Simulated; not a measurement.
# CSiH2, a composed functional: a self-consistent calculation at fixed positions

Program: an electronic-structure code (development build), plane waves with its own PAW datasets. The system is an isolated atom, molecule or cluster in a periodic box.

## Input

Lengths are in Å, energies in eV and positions fractional. Keys for the starting density, mixing and convergence are left out.

```yaml
crystal:
  lattice:
    - [12.765636, 0.0, 0.0]
    - [0.0, 14.006925, 0.0]
    - [0.0, 0.0, 10.804224]
  atoms:
    - { symbol: C, position: [0.466064461, 0.445313195, 0.507309465] }
    - { symbol: Si, position: [0.526987698, 0.536686422, 0.499616464] }
    - { symbol: H, position: [0.416989705, 0.380036198, 0.506710898] }
    - { symbol: H, position: [0.583010295, 0.619963802, 0.492690535] }
kpoints:
  mp_grid: { grid: [1, 1, 1], shift: [0.0, 0.0, 0.0] }
magnetization:
  spin_polarized: false
scf:
  occupations: { method: fermi_dirac }
  lower_state_search: "off"
hamiltonian:
  pseudopotentials: { kind: paw }
  xc: { exchange: { rpbe: 0.64, slater: 0.36 }, correlation: pbe }
basis:
  ecutwfc: 420
```

## Result

- Free energy: -895.3873 eV per cell, -223.8468 eV per atom (its zero depends on the PAW datasets)
- Energy extrapolated to zero smearing: -895.3873 eV per cell
- Valence electrons: 10
- k-points at the start of the run: 1
- Spin: not polarised

Electrons near each atom are the smooth valence density's integral over a sphere (radii in Å: C 1.06, Si 1.40, H 0.66). The spheres may overlap, only waves up to 11 Å⁻¹ are summed, and the values aren't ionic charges.

| Atom | Electrons |
|---|---|
| C 1 | 4.06 |
| Si 2 | 4.35 |
| H 3 | 0.81 |
| H 4 | 0.73 |

Long-wave Fourier components of the smooth valence density, as its integral over the cell times exp(-iG·r), in electrons:

| h k l | d, Å | Re | Im |
|---|---|---|---|
| 0 1 0 | 14.007 | -8.82 | -0.60 |
| 1 0 0 | 12.766 | -9.16 | -0.28 |
| 0 0 1 | 10.804 | -9.34 | 0.18 |
| 1 1 0 | 9.435 | 7.16 | 0.88 |
| 1 -1 0 | 9.435 | 9.07 | -0.32 |
| 0 1 1 | 8.555 | 8.35 | 0.43 |
| 0 1 -1 | 8.555 | 8.12 | 0.76 |
| 1 0 1 | 8.247 | 8.64 | 0.12 |
| 1 0 -1 | 8.247 | 8.49 | 0.46 |
| 1 1 1 | 7.107 | -6.82 | -0.72 |
| 1 1 -1 | 7.107 | -6.50 | -1.02 |
| 1 -1 1 | 7.107 | -8.45 | 0.47 |
| 1 -1 -1 | 7.107 | -8.53 | 0.14 |
| 0 2 0 | 7.003 | 5.91 | 1.14 |

This state isn't known to be the ground state.
